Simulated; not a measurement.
# KBS2, PBE: a self-consistent calculation at fixed positions

Program: an electronic-structure code (development build), plane waves with its own PAW datasets. The cell is a known structure type with other elements put in, then strained and with its atoms displaced. It was generated, and needn't be a real material.

## Input

Lengths are in Å, energies in eV and positions fractional. Keys for the starting density, mixing and convergence are left out.

```yaml
crystal:
  lattice:
    - [3.756393, -0.000638, 0.005241]
    - [-1.878749, 3.274569, -0.000658]
    - [-1.869189, 1.095709, 6.659164]
  atoms:
    - { symbol: K, position: [0.982938, 0.018836, 0.0212] }
    - { symbol: B, position: [0.497134, 0.45865, 0.513908] }
    - { symbol: S, position: [0.254275, 0.772393, 0.710477] }
    - { symbol: S, position: [0.781908, 0.255944, 0.306436] }
kpoints:
  mp_grid: { grid: [6, 6, 3], shift: [0.5, 0.0, 0.5] }
magnetization:
  spin_polarized: false
scf:
  occupations: { method: fermi_dirac }
  lower_state_search: "off"
hamiltonian:
  pseudopotentials: { kind: paw }
  xc: pbe
basis:
  ecutwfc: 420
```

## Result

- Free energy: -3496.1221 eV per cell, -874.0305 eV per atom (its zero depends on the PAW datasets)
- Energy extrapolated to zero smearing: -3496.1191 eV per cell
- Valence electrons: 24
- k-points at the start of the run: 54
- Spin: not polarised

Electrons near each atom are the smooth valence density's integral over a sphere (radii in Å: K 1.40, B 1.15, S 1.32). The spheres may overlap, only waves up to 11 Å⁻¹ are summed, and the values aren't ionic charges.

| Atom | Electrons |
|---|---|
| K 1 | 7.96 |
| B 2 | 1.93 |
| S 3 | 5.12 |
| S 4 | 5.15 |

Long-wave Fourier components of the smooth valence density, as the integral over the cell of the density times exp(-iG·r), in electrons:

| h k l | d, Å | Re | Im |
|---|---|---|---|
| 0 0 1 | 6.661 | 2.17 | -0.67 |
| 0 0 2 | 3.331 | 1.57 | -1.13 |
| 0 1 0 | 3.231 | 4.40 | -0.96 |
| 1 0 0 | 3.217 | 4.56 | 0.53 |
| 1 -1 -1 | 3.215 | 4.71 | 2.08 |
| 0 1 1 | 3.112 | 0.88 | -0.31 |
| 1 -1 0 | 3.100 | 0.72 | 1.00 |
| 1 0 -1 | 3.095 | 0.83 | 1.70 |
| 0 1 -1 | 2.737 | 9.58 | 0.24 |
| 1 0 1 | 2.733 | 9.52 | -0.86 |
| 1 -1 -2 | 2.727 | 8.89 | 2.44 |
| 0 1 2 | 2.534 | 5.01 | -2.02 |
| 1 -1 1 | 2.528 | 4.98 | 0.54 |
| 1 0 -2 | 2.522 | 4.93 | 1.37 |

This state isn't known to be the ground state.
